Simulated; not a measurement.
# Al4Si4Na4, LDA: a self-consistent calculation at fixed positions

Program: an electronic-structure code (development build), plane waves with its own PAW datasets. The cell is strained, with displaced atoms. It was generated, and needn't be a real material.

## Input

Lengths are in Å, energies in eV and positions fractional. Keys for the starting density, mixing and convergence are left out.

```yaml
crystal:
  lattice:
    - [8.212233, 0.006467, -0.001844]
    - [0.003234, 4.103931, 0.001733]
    - [4.104471, 0.006326, 7.321347]
  atoms:
    - { symbol: Al, position: [0.368334, 0.273182, 0.987264] }
    - { symbol: Al, position: [0.873524, 0.25925, 0.001412] }
    - { symbol: Al, position: [0.126025, 0.755363, 0.990471] }
    - { symbol: Al, position: [0.620303, 0.751182, 0.015512] }
    - { symbol: Si, position: [0.014956, 0.248987, 0.233642] }
    - { symbol: Si, position: [0.516235, 0.256806, 0.210218] }
    - { symbol: Si, position: [0.481108, 0.731789, 0.778911] }
    - { symbol: Si, position: [0.978673, 0.755295, 0.776092] }
    - { symbol: Na, position: [0.307128, 0.232442, 0.634974] }
    - { symbol: Na, position: [0.802078, 0.267584, 0.629142] }
    - { symbol: Na, position: [0.194259, 0.753484, 0.382306] }
    - { symbol: Na, position: [0.686016, 0.767899, 0.383103] }
kpoints:
  mp_grid: { grid: [3, 5, 3], shift: [0.0, 0.0, 0.5] }
magnetization:
  spin_polarized: false
scf:
  occupations: { method: fermi_dirac }
  lower_state_search: "off"
hamiltonian:
  pseudopotentials: { kind: paw }
  xc: lda
basis:
  ecutwfc: 420
```

## Result

- Free energy: -10353.2705 eV per cell, -862.7725 eV per atom (its zero depends on the PAW datasets)
- Energy extrapolated to zero smearing: -10353.2117 eV per cell
- Valence electrons: 64
- k-points at the start of the run: 23
- Spin: not polarised

Electrons near each atom are the smooth valence density's integral over a sphere (radii in Å: Al 1.40, Si 1.40, Na 1.40). The spheres may overlap, only waves up to 11 Å⁻¹ are summed, and the values aren't ionic charges.

| Atom | Electrons |
|---|---|
| Al 1 | 2.16 |
| Al 2 | 2.11 |
| Al 3 | 2.11 |
| Al 4 | 2.16 |
| Si 5 | 3.19 |
| Si 6 | 3.34 |
| Si 7 | 3.33 |
| Si 8 | 3.27 |
| Na 9 | 8.31 |
| Na 10 | 8.32 |
| Na 11 | 8.31 |
| Na 12 | 8.30 |

Long-wave Fourier components of the smooth valence density, as the integral over the cell of the density times exp(-iG·r), in electrons:

| h k l | d, Å | Re | Im |
|---|---|---|---|
| 0 0 1 | 7.322 | -12.2 | 1.20 |
| 1 0 0 | 7.164 | -0.67 | -0.11 |
| 1 0 1 | 7.162 | 0.23 | -0.19 |
| 1 0 -1 | 4.197 | -0.21 | -0.21 |
| 1 0 2 | 4.195 | 0.73 | 0.99 |
| 2 0 1 | 4.106 | 1.37 | -0.04 |
| 0 1 0 | 4.104 | 0.52 | 0.05 |
| 0 0 2 | 3.661 | -2.73 | 0.05 |
| 2 0 0 | 3.582 | -14.7 | -0.51 |
| 0 1 1 | 3.581 | 12.4 | -1.68 |
| 2 0 2 | 3.581 | 11.5 | -1.36 |
| 0 1 -1 | 3.579 | -14.2 | -0.25 |
| 1 1 1 | 3.563 | 1.22 | 0.67 |
| 1 1 0 | 3.562 | -0.10 | -0.96 |

This state isn't known to be the ground state.
